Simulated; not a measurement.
# S4Cr2Cu2, r2SCAN: a self-consistent calculation at fixed positions

Program: an electronic-structure code (development build), plane waves with its own PAW datasets. The cell is strained, with displaced atoms. It was generated, and needn't be a real material.

## Input

Lengths are in Å, energies in eV and positions fractional. Keys for the starting density, mixing and convergence are left out.

```yaml
crystal:
  lattice:
    - [5.16296, 3.009946, 0.006335]
    - [-1.69991, 2.97344, 0.035029]
    - [1.695144, 1.06125, 6.297281]
  atoms:
    - { symbol: S, position: [0.243177, 0.497734, 0.778233] }
    - { symbol: S, position: [0.742705, 0.99859, 0.771589] }
    - { symbol: Cr, position: [0.137705, 0.98207, 0.572638] }
    - { symbol: Cr, position: [0.648055, 0.508022, 0.597336] }
    - { symbol: S, position: [0.371993, 0.493392, 0.380433] }
    - { symbol: S, position: [0.871337, 0.977408, 0.396805] }
    - { symbol: Cu, position: [0.997792, 0.998211, 0.003951] }
    - { symbol: Cu, position: [0.493052, 0.504166, 0.005723] }
kpoints:
  mp_grid: { grid: [3, 5, 3], shift: [0.0, 0.5, 0.5] }
magnetization:
  spin_polarized: false
scf:
  occupations: { method: fermi_dirac }
  lower_state_search: "off"
hamiltonian:
  pseudopotentials: { kind: paw }
  xc: r2scan
basis:
  ecutwfc: 500
```

## Result

- Free energy: -23652.3216 eV per cell, -2956.5402 eV per atom (its zero depends on the PAW datasets)
- Energy extrapolated to zero smearing: -23652.2475 eV per cell
- Valence electrons: 90
- k-points at the start of the run: 23
- Spin: not polarised

Electrons near each atom are the smooth valence density's integral over a sphere (radii in Å: S 1.32, Cr 1.40, Cu 1.40). The spheres may overlap, only waves up to 11 Å⁻¹ are summed, and the values aren't ionic charges.

| Atom | Electrons |
|---|---|
| S 1 | 5.65 |
| S 2 | 5.81 |
| Cr 3 | 13.87 |
| Cr 4 | 14.01 |
| S 5 | 5.50 |
| S 6 | 5.63 |
| Cu 7 | 18.39 |
| Cu 8 | 18.48 |

Long-wave Fourier components of the smooth valence density, as the integral over the cell of the density times exp(-iG·r), in electrons:

| h k l | d, Å | Re | Im |
|---|---|---|---|
| 0 0 1 | 6.294 | 7.79 | 15.0 |
| 1 0 0 | 5.694 | 0.60 | -0.02 |
| 1 0 1 | 5.054 | -3.06 | -0.85 |
| 1 0 -1 | 3.701 | 0.47 | -0.25 |
| 0 1 0 | 3.424 | -0.06 | 2.55 |
| 1 0 2 | 3.195 | 4.12 | -1.23 |
| 0 0 2 | 3.147 | 34.4 | -11.2 |
| 0 1 1 | 3.034 | -1.55 | -1.91 |
| 0 1 -1 | 2.983 | -0.41 | -0.13 |
| 2 0 1 | 2.952 | 44.7 | 5.35 |
| 1 1 0 | 2.937 | 43.6 | -4.49 |
| 1 -1 0 | 2.932 | 43.5 | -5.51 |
| 1 1 1 | 2.859 | 20.8 | 13.1 |
| 2 0 0 | 2.847 | 19.4 | -11.8 |

This state isn't known to be the ground state. Spin polarisation was switched off, and a magnetic state may lie much lower.
